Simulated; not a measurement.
# Lu2O6B2, a composed functional: a self-consistent calculation at fixed positions

Program: an electronic-structure code (development build), plane waves with its own PAW datasets. The cell is disordered. It was generated, and needn't be a real material.

## Input

Lengths are in Å, energies in eV and positions fractional. Keys for the starting density, mixing and convergence are left out.

```yaml
crystal:
  lattice:
    - [4.399769, 0.443929, -0.90743]
    - [0.729962, 5.962274, -1.154704]
    - [0.256751, -0.043497, 4.954593]
  atoms:
    - { symbol: Lu, position: [0.892593, 0.754221, 0.700872] }
    - { symbol: Lu, position: [0.373634, 0.212779, 0.018433] }
    - { symbol: O, position: [0.817743, 0.081256, 0.403474] }
    - { symbol: O, position: [0.325383, 0.371314, 0.547345] }
    - { symbol: O, position: [0.706942, 0.832857, 0.193974] }
    - { symbol: O, position: [0.820391, 0.239708, 0.750742] }
    - { symbol: O, position: [0.456213, 0.684603, 0.949735] }
    - { symbol: O, position: [0.692101, 0.389516, 0.457774] }
    - { symbol: B, position: [0.799507, 0.501393, 0.154742] }
    - { symbol: B, position: [0.148014, 0.836329, 0.264999] }
kpoints:
  mp_grid: { grid: [4, 3, 4], shift: [0.0, 0.5, 0.0] }
magnetization:
  spin_polarized: false
scf:
  occupations: { method: fermi_dirac }
  lower_state_search: "off"
hamiltonian:
  pseudopotentials: { kind: paw }
  xc: { exchange: r2scan, correlation: pbesol }
basis:
  ecutwfc: 500
```

## Result

- Free energy: -33226.2643 eV per cell, -3322.6264 eV per atom (its zero depends on the PAW datasets)
- Energy extrapolated to zero smearing: -33226.2000 eV per cell
- Valence electrons: 92
- k-points at the start of the run: 26
- Spin: not polarised

Electrons near each atom are the smooth valence density's integral over a sphere (radii in Å: Lu 1.40, O 0.95, B 1.15). The spheres may overlap, only waves up to 11 Å⁻¹ are summed, and the values aren't ionic charges.

| Atom | Electrons |
|---|---|
| Lu 1 | 22.54 |
| Lu 2 | 22.50 |
| O 3 | 5.50 |
| O 4 | 5.44 |
| O 5 | 5.58 |
| O 6 | 5.48 |
| O 7 | 5.54 |
| O 8 | 5.46 |
| B 9 | 2.30 |
| B 10 | 2.22 |

Long-wave Fourier components of the smooth valence density, as the integral over the cell of the density times exp(-iG·r), in electrons:

| h k l | d, Å | Re | Im |
|---|---|---|---|
| 0 1 0 | 5.846 | 2.01 | -3.39 |
| 0 0 1 | 4.841 | 7.57 | 12.8 |
| 1 0 0 | 4.345 | -2.81 | 11.4 |
| 0 1 -1 | 4.061 | 18.5 | -5.92 |
| 1 1 0 | 3.944 | -17.4 | 24.8 |
| 0 1 1 | 3.466 | -6.71 | -14.5 |
| 1 0 -1 | 3.424 | -12.2 | -33.0 |
| 1 1 -1 | 3.424 | -6.61 | 0.39 |
| 1 -1 0 | 3.159 | 22.0 | -19.1 |
| 1 0 1 | 3.072 | -25.4 | -3.99 |
| 0 2 0 | 2.923 | -38.0 | -0.91 |
| 1 1 1 | 2.789 | -23.8 | -5.88 |
| 1 2 0 | 2.731 | -5.78 | 3.03 |
| 0 2 -1 | 2.701 | -16.5 | 4.52 |

This state isn't known to be the ground state.
